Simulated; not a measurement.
# Ir4Cm2, PBE +U: a self-consistent calculation at fixed positions

Program: an electronic-structure code (development build), plane waves with its own PAW datasets. The cell matches entry 1524325 of the Crystallography Open Database, at 0.967 times its volume per atom.

## Input

Lengths are in Å, energies in eV and positions fractional. Keys for the starting density, mixing and convergence are left out.

```yaml
crystal:
  lattice:
    - [0.0, 3.73887938, 3.73887938]
    - [3.73887938, 0.0, 3.73887938]
    - [3.73887938, 3.73887938, 0.0]
  atoms:
    - { symbol: Ir, position: [0.625, 0.625, 0.625], spin: 1.0 }
    - { symbol: Ir, position: [0.125, 0.625, 0.625], spin: 1.0 }
    - { symbol: Ir, position: [0.625, 0.625, 0.125], spin: 1.0 }
    - { symbol: Ir, position: [0.625, 0.125, 0.625], spin: 1.0 }
    - { symbol: Cm, position: [0.0, 0.0, 0.0], spin: 7.0 }
    - { symbol: Cm, position: [0.25, 0.25, 0.25], spin: 7.0 }
kpoints:
  mp_grid: { grid: [4, 4, 4], shift: [0.0, 0.0, 0.0] }
magnetization:
  spin_polarized: true
scf:
  occupations: { method: fermi_dirac }
hamiltonian:
  pseudopotentials: { kind: paw }
  xc: pbe
  hubbard:
    projectors: all-electron-ortho-atomic
    sites:
      - { species: Cm, l: f, u_eff: 4.85 }
      - { species: Ir, l: d, u_eff: 1.65 }
basis:
  ecutwfc: 420
```

## Result

- Free energy: -80127.3255 eV per cell, -13354.5542 eV per atom (its zero depends on the PAW datasets)
- Energy extrapolated to zero smearing: -80127.2716 eV per cell
- Valence electrons: 104
- k-points at the start of the run: 8
- Spin: collinear
- Total spin moment of the cell: about 13.8 μB

Electrons near each atom are the smooth valence density's integral over a sphere (radii in Å: Ir 1.40, Cm 1.40). The spheres may overlap, only waves up to 11 Å⁻¹ are summed, and the values aren't ionic charges. The spin moments are the program's own, from other spheres that don't overlap.

| Atom | Electrons | Spin moment, μB |
|---|---|---|
| Ir 1 | 16.30 | -0.14 |
| Ir 2 | 16.30 | -0.14 |
| Ir 3 | 16.30 | -0.14 |
| Ir 4 | 16.30 | -0.14 |
| Cm 5 | 15.50 | 6.91 |
| Cm 6 | 15.50 | 6.91 |

Long-wave Fourier components of the smooth valence density, as its integral over the cell times exp(-iG·r), in electrons:

| h k l | d, Å | Re | Im |
|---|---|---|---|
| 0 0 1 | 4.317 | -5.59 | 5.59 |
| 0 1 0 | 4.317 | -5.59 | 5.59 |
| 1 0 0 | 4.317 | -5.59 | 5.59 |
| 1 1 1 | 4.317 | -5.59 | -5.59 |
| 0 1 -1 | 2.644 | 16.4 | 0.00 |
| 1 0 -1 | 2.644 | 16.4 | 0.00 |
| 1 1 2 | 2.644 | 16.4 | 0.00 |
| 1 2 1 | 2.644 | 16.4 | 0.00 |
| 1 -1 0 | 2.644 | 16.4 | 0.00 |
| 2 1 1 | 2.644 | 16.4 | 0.00 |
| 0 1 2 | 2.255 | 16.5 | 16.5 |
| 0 2 1 | 2.255 | 16.5 | 16.5 |
| 1 0 2 | 2.255 | 16.5 | 16.5 |
| 1 1 -1 | 2.255 | 16.5 | -16.5 |

This state isn't known to be the ground state. An open f shell has many self-consistent states, and a run often ends in a higher one.
